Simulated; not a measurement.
# SmO6Ba2Re, r2SCAN: a self-consistent calculation at fixed positions

Program: an electronic-structure code (development build), plane waves with its own PAW datasets. The cell is a slab in vacuum. It was generated, and needn't be a real material.

## Input

Lengths are in Å, energies in eV and positions fractional. Keys for the starting density, mixing and convergence are left out.

```yaml
crystal:
  lattice:
    - [5.803328, 0.0, 0.0]
    - [2.670805, -5.469882, 0.0]
    - [0.0, 0.0, 20.96132128]
  atoms:
    - { symbol: Sm, position: [0.527471, 0.552196, 0.40550879] }
    - { symbol: O, position: [0.548096, 0.052904, 0.58271258] }
    - { symbol: O, position: [0.05678, 0.511846, 0.59368599] }
    - { symbol: O, position: [0.872987, 0.348368, 0.4646526] }
    - { symbol: O, position: [0.415763, 0.895432, 0.45867096] }
    - { symbol: O, position: [0.399679, 0.366826, 0.46557649] }
    - { symbol: O, position: [0.045011, 0.047721, 0.59449121] }
    - { symbol: Ba, position: [0.561501, 0.533459, 0.58871965] }
    - { symbol: Ba, position: [0.850673, 0.861675, 0.46811929] }
    - { symbol: Re, position: [0.249663, 0.20329, 0.53001417] }
kpoints:
  mp_grid: { grid: [4, 4, 1], shift: [0.0, 0.5, 0.0] }
magnetization:
  spin_polarized: false
scf:
  occupations: { method: fermi_dirac }
hamiltonian:
  pseudopotentials: { kind: paw }
  xc: r2scan
efield:
  axis: 3
  dipole_correction: true
basis:
  ecutwfc: 500
```

## Result

- Free energy: -34476.9201 eV per cell, -3447.6920 eV per atom (its zero depends on the PAW datasets)
- Energy extrapolated to zero smearing: -34476.7427 eV per cell
- Valence electrons: 87
- k-points at the start of the run: 8
- Spin: not polarised

Electrons near each atom are the smooth valence density's integral over a sphere (radii in Å: Sm 1.40, O 0.95, Ba 1.40, Re 1.40). The spheres may overlap, only waves up to 11 Å⁻¹ are summed, and the values aren't ionic charges.

| Atom | Electrons |
|---|---|
| Sm 1 | 14.04 |
| O 2 | 5.57 |
| O 3 | 5.48 |
| O 4 | 5.59 |
| O 5 | 5.66 |
| O 6 | 5.71 |
| O 7 | 5.42 |
| Ba 8 | 7.27 |
| Ba 9 | 7.35 |
| Re 10 | 13.35 |

Long-wave Fourier components of the smooth valence density, as its integral over the cell times exp(-iG·r), in electrons:

| h k l | d, Å | Re | Im |
|---|---|---|---|
| 0 0 1 | 20.961 | -77.9 | 2.79 |
| 0 0 2 | 10.481 | 54.4 | -4.09 |
| 0 0 3 | 6.987 | -25.0 | 2.78 |
| 0 1 0 | 5.470 | -8.16 | -9.29 |
| 0 1 1 | 5.293 | 11.1 | 15.5 |
| 0 1 -1 | 5.293 | 0.72 | 3.51 |
| 0 0 4 | 5.240 | -0.60 | 1.13 |
| 1 0 0 | 5.215 | -14.3 | -5.90 |
| 1 0 1 | 5.061 | 16.0 | 13.7 |
| 1 0 -1 | 5.061 | 8.54 | -1.66 |
| 1 1 0 | 5.036 | -1.94 | -9.29 |
| 1 1 1 | 4.897 | 1.34 | 0.71 |
| 1 1 -1 | 4.897 | 5.84 | 15.1 |
| 0 1 2 | 4.849 | -9.23 | -19.8 |

This state isn't known to be the ground state.
